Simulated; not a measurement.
# N8C4Si2, a composed functional: a self-consistent calculation at fixed positions

Program: an electronic-structure code (development build), plane waves with its own PAW datasets. The cell matches entry 1526364 of the Crystallography Open Database, at 1.005 times its volume per atom.

## Input

Lengths are in Å, energies in eV and positions fractional. Keys for the starting density, mixing and convergence are left out.

```yaml
crystal:
  lattice:
    - [6.19863203, 0.0, 0.0]
    - [0.0, 6.19863203, 0.0]
    - [0.0, 0.0, 6.19863203]
  atoms:
    - { symbol: "N", position: [0.103, 0.103, 0.103] }
    - { symbol: "N", position: [0.897, 0.603, 0.603] }
    - { symbol: "N", position: [0.397, 0.397, 0.103] }
    - { symbol: "N", position: [0.603, 0.897, 0.603] }
    - { symbol: "N", position: [0.103, 0.397, 0.397] }
    - { symbol: "N", position: [0.897, 0.897, 0.897] }
    - { symbol: "N", position: [0.397, 0.103, 0.397] }
    - { symbol: "N", position: [0.603, 0.603, 0.897] }
    - { symbol: C, position: [0.0, 0.0, 0.0] }
    - { symbol: C, position: [0.0, 0.5, 0.5] }
    - { symbol: C, position: [0.5, 0.5, 0.0] }
    - { symbol: C, position: [0.5, 0.0, 0.5] }
    - { symbol: Si, position: [0.25, 0.25, 0.25] }
    - { symbol: Si, position: [0.75, 0.75, 0.75] }
kpoints:
  mp_grid: { grid: [3, 3, 3], shift: [0.5, 0.5, 0.5] }
magnetization:
  spin_polarized: false
scf:
  occupations: { method: fermi_dirac }
  lower_state_search: "off"
hamiltonian:
  pseudopotentials: { kind: paw }
  xc: { exchange: { pbe: 0.9, b88: 0.1 }, correlation: lyp }
basis:
  ecutwfc: 420
```

## Result

- Free energy: -5350.7956 eV per cell, -382.1997 eV per atom (its zero depends on the PAW datasets)
- Energy extrapolated to zero smearing: -5350.7956 eV per cell
- Valence electrons: 64
- k-points at the start of the run: 4
- Spin: not polarised

Electrons near each atom are the smooth valence density's integral over a sphere (radii in Å: N 1.02, C 1.06, Si 1.40). The spheres may overlap, only waves up to 11 Å⁻¹ are summed, and the values aren't ionic charges.

| Atom | Electrons |
|---|---|
| N 1 | 5.90 |
| N 2 | 5.90 |
| N 3 | 5.90 |
| N 4 | 5.90 |
| N 5 | 5.90 |
| N 6 | 5.90 |
| N 7 | 5.90 |
| N 8 | 5.90 |
| C 9 | 6.16 |
| C 10 | 6.16 |
| C 11 | 6.16 |
| C 12 | 6.16 |
| Si 13 | 7.54 |
| Si 14 | 7.54 |

Long-wave Fourier components of the smooth valence density, as its integral over the cell times exp(-iG·r), in electrons:

| h k l | d, Å | Re | Im |
|---|---|---|---|
| 0 1 1 | 4.383 | -16.5 | 0.00 |
| 0 1 -1 | 4.383 | 16.5 | 0.00 |
| 1 0 1 | 4.383 | -16.5 | 0.00 |
| 1 0 -1 | 4.383 | 16.5 | 0.00 |
| 1 1 0 | 4.383 | -16.5 | 0.00 |
| 1 -1 0 | 4.383 | 16.5 | 0.00 |
| 1 1 1 | 3.579 | 26.0 | 0.00 |
| 1 1 -1 | 3.579 | 26.0 | 0.00 |
| 1 -1 1 | 3.579 | 26.0 | 0.00 |
| 1 -1 -1 | 3.579 | 26.0 | 0.00 |
| 0 0 2 | 3.099 | 14.6 | 0.00 |
| 0 2 0 | 3.099 | 14.6 | 0.00 |
| 2 0 0 | 3.099 | 14.6 | 0.00 |
| 1 1 2 | 2.531 | -1.36 | 0.00 |

This state isn't known to be the ground state.
